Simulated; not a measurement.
# RhCe2In7, PBE: a self-consistent calculation at fixed positions

Program: an electronic-structure code (development build), plane waves with its own PAW datasets. The cell is a crystal's, with a point defect. It was generated, and needn't be a real material.

## Input

Lengths are in Å, energies in eV and positions fractional. Keys for the starting density, mixing and convergence are left out.

```yaml
crystal:
  lattice:
    - [4.663825, -0.001842, 0.003146]
    - [-0.001842, 4.669379, 0.009938]
    - [0.008255, 0.026079, 12.258181]
  atoms:
    - { symbol: Rh, position: [0.030793, 0.005784, 0.002159] }
    - { symbol: Ce, position: [0.998756, 0.010342, 0.303154] }
    - { symbol: Ce, position: [0.008197, 0.001337, 0.700421] }
    - { symbol: In, position: [0.504906, 0.002211, 0.498006] }
    - { symbol: In, position: [0.002982, 0.487837, 0.491392] }
    - { symbol: In, position: [0.486626, 0.988297, 0.113687] }
    - { symbol: In, position: [0.506619, 0.997536, 0.880299] }
    - { symbol: In, position: [0.010117, 0.521854, 0.870282] }
    - { symbol: In, position: [0.503382, 0.49269, 0.305387] }
    - { symbol: In, position: [0.488799, 0.517153, 0.701502] }
kpoints:
  mp_grid: { grid: [4, 4, 2], shift: [0.5, 0.0, 0.5] }
magnetization:
  spin_polarized: false
scf:
  occupations: { method: fermi_dirac }
  lower_state_search: "off"
hamiltonian:
  pseudopotentials: { kind: paw }
  xc: pbe
basis:
  ecutwfc: 420
```

## Result

- Free energy: -58741.6015 eV per cell, -5874.1601 eV per atom (its zero depends on the PAW datasets)
- Energy extrapolated to zero smearing: -58741.3161 eV per cell
- Valence electrons: 132
- k-points at the start of the run: 16
- Spin: not polarised

Electrons near each atom are the smooth valence density's integral over a sphere (radii in Å: Rh 1.40, Ce 1.40, In 1.40). The spheres may overlap, only waves up to 11 Å⁻¹ are summed, and the values aren't ionic charges.

| Atom | Electrons |
|---|---|
| Rh 1 | 16.18 |
| Ce 2 | 9.32 |
| Ce 3 | 9.39 |
| In 4 | 11.44 |
| In 5 | 11.45 |
| In 6 | 11.54 |
| In 7 | 11.56 |
| In 8 | 11.50 |
| In 9 | 11.47 |
| In 10 | 11.50 |

Long-wave Fourier components of the smooth valence density, as its integral over the cell times exp(-iG·r), in electrons:

| h k l | d, Å | Re | Im |
|---|---|---|---|
| 0 0 1 | 12.258 | 3.56 | 8.63 |
| 0 0 2 | 6.129 | 6.55 | 13.4 |
| 0 1 0 | 4.669 | 19.6 | 0.92 |
| 1 0 0 | 4.664 | -0.94 | -4.49 |
| 0 1 1 | 4.370 | 20.5 | -4.51 |
| 1 0 1 | 4.361 | 8.08 | 2.92 |
| 0 1 -1 | 4.357 | 25.4 | 8.45 |
| 1 0 -1 | 4.357 | 6.33 | -9.45 |
| 0 0 3 | 4.086 | 3.18 | 1.42 |
| 0 1 2 | 3.722 | 19.6 | -11.4 |
| 1 0 2 | 3.714 | 12.9 | 7.00 |
| 1 0 -2 | 3.709 | 15.5 | -10.6 |
| 0 1 -2 | 3.707 | 18.7 | 8.71 |
| 1 -1 0 | 3.301 | -2.81 | -0.11 |

This state isn't known to be the ground state.
